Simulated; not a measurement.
# Mo6S7SeSn, a composed functional: a self-consistent calculation at fixed positions

Program: an electronic-structure code (development build), plane waves with its own PAW datasets. The cell is a crystal's, with a point defect. It was generated, and needn't be a real material.

## Input

Lengths are in Å, energies in eV and positions fractional. Keys for the starting density, mixing and convergence are left out.

```yaml
crystal:
  lattice:
    - [6.704107, -0.240897, -0.19748]
    - [-0.194091, 6.517722, -0.080637]
    - [-0.152341, -0.035736, 6.44899]
  atoms:
    - { symbol: Mo, position: [0.236006, 0.549784, 0.398395] }
    - { symbol: Mo, position: [0.432739, 0.249685, 0.566365] }
    - { symbol: Mo, position: [0.531274, 0.375852, 0.217491] }
    - { symbol: Mo, position: [0.774885, 0.444846, 0.571691] }
    - { symbol: Mo, position: [0.576496, 0.786297, 0.459377] }
    - { symbol: Mo, position: [0.448579, 0.617817, 0.763208] }
    - { symbol: S, position: [0.753847, 0.132537, 0.356814] }
    - { symbol: S, position: [0.381031, 0.762429, 0.12196] }
    - { symbol: S, position: [0.145858, 0.425444, 0.738737] }
    - { symbol: S, position: [0.245476, 0.867383, 0.594191] }
    - { symbol: Se, position: [0.604418, 0.269155, 0.866033] }
    - { symbol: S, position: [0.870562, 0.617591, 0.264982] }
    - { symbol: Sn, position: [0.024221, 0.012931, 0.020637] }
    - { symbol: S, position: [0.226632, 0.224789, 0.243297] }
    - { symbol: S, position: [0.729985, 0.734755, 0.736554] }
kpoints:
  mp_grid: { grid: [3, 3, 3], shift: [0.5, 0.0, 0.0] }
magnetization:
  spin_polarized: false
scf:
  occupations: { method: fermi_dirac }
  lower_state_search: "off"
hamiltonian:
  pseudopotentials: { kind: paw }
  xc:
    exchange: { pbe: { weight: 1.0, kappa: 1.221, mu: 0.2721 } }
    correlation: pbesol
basis:
  ecutwfc: 420
```

## Result

- Free energy: -48054.1262 eV per cell, -3203.6084 eV per atom (its zero depends on the PAW datasets)
- Energy extrapolated to zero smearing: -48053.9906 eV per cell
- Valence electrons: 156
- k-points at the start of the run: 14
- Spin: not polarised

Electrons near each atom are the smooth valence density's integral over a sphere (radii in Å: Mo 1.40, S 1.32, Se 1.40, Sn 1.40). The spheres may overlap, only waves up to 11 Å⁻¹ are summed, and the values aren't ionic charges.

| Atom | Electrons |
|---|---|
| Mo 1 | 13.09 |
| Mo 2 | 13.26 |
| Mo 3 | 13.09 |
| Mo 4 | 13.17 |
| Mo 5 | 13.27 |
| Mo 6 | 13.58 |
| S 7 | 5.50 |
| S 8 | 5.46 |
| S 9 | 5.56 |
| S 10 | 5.52 |
| Se 11 | 15.65 |
| S 12 | 5.44 |
| Sn 13 | 12.12 |
| S 14 | 5.91 |
| S 15 | 6.50 |

Long-wave Fourier components of the smooth valence density, as its integral over the cell times exp(-iG·r), in electrons:

| h k l | d, Å | Re | Im |
|---|---|---|---|
| 1 0 0 | 6.687 | -39.0 | 2.35 |
| 0 1 0 | 6.506 | -28.3 | -10.2 |
| 0 0 1 | 6.441 | -23.1 | 4.80 |
| 1 -1 0 | 4.826 | 11.5 | -7.88 |
| 1 0 -1 | 4.769 | 21.0 | 10.4 |
| 0 1 -1 | 4.625 | 18.2 | -4.02 |
| 0 1 1 | 4.530 | 19.6 | -13.0 |
| 1 0 1 | 4.519 | 6.41 | -9.21 |
| 1 1 0 | 4.516 | 24.2 | 6.18 |
| 1 -1 -1 | 3.906 | 5.41 | -3.40 |
| 1 -1 1 | 3.819 | 13.7 | -10.3 |
| 1 1 -1 | 3.789 | 16.2 | -0.99 |
| 1 1 1 | 3.612 | 26.1 | 6.63 |
| 2 0 0 | 3.344 | 7.25 | -9.97 |

This state isn't known to be the ground state.
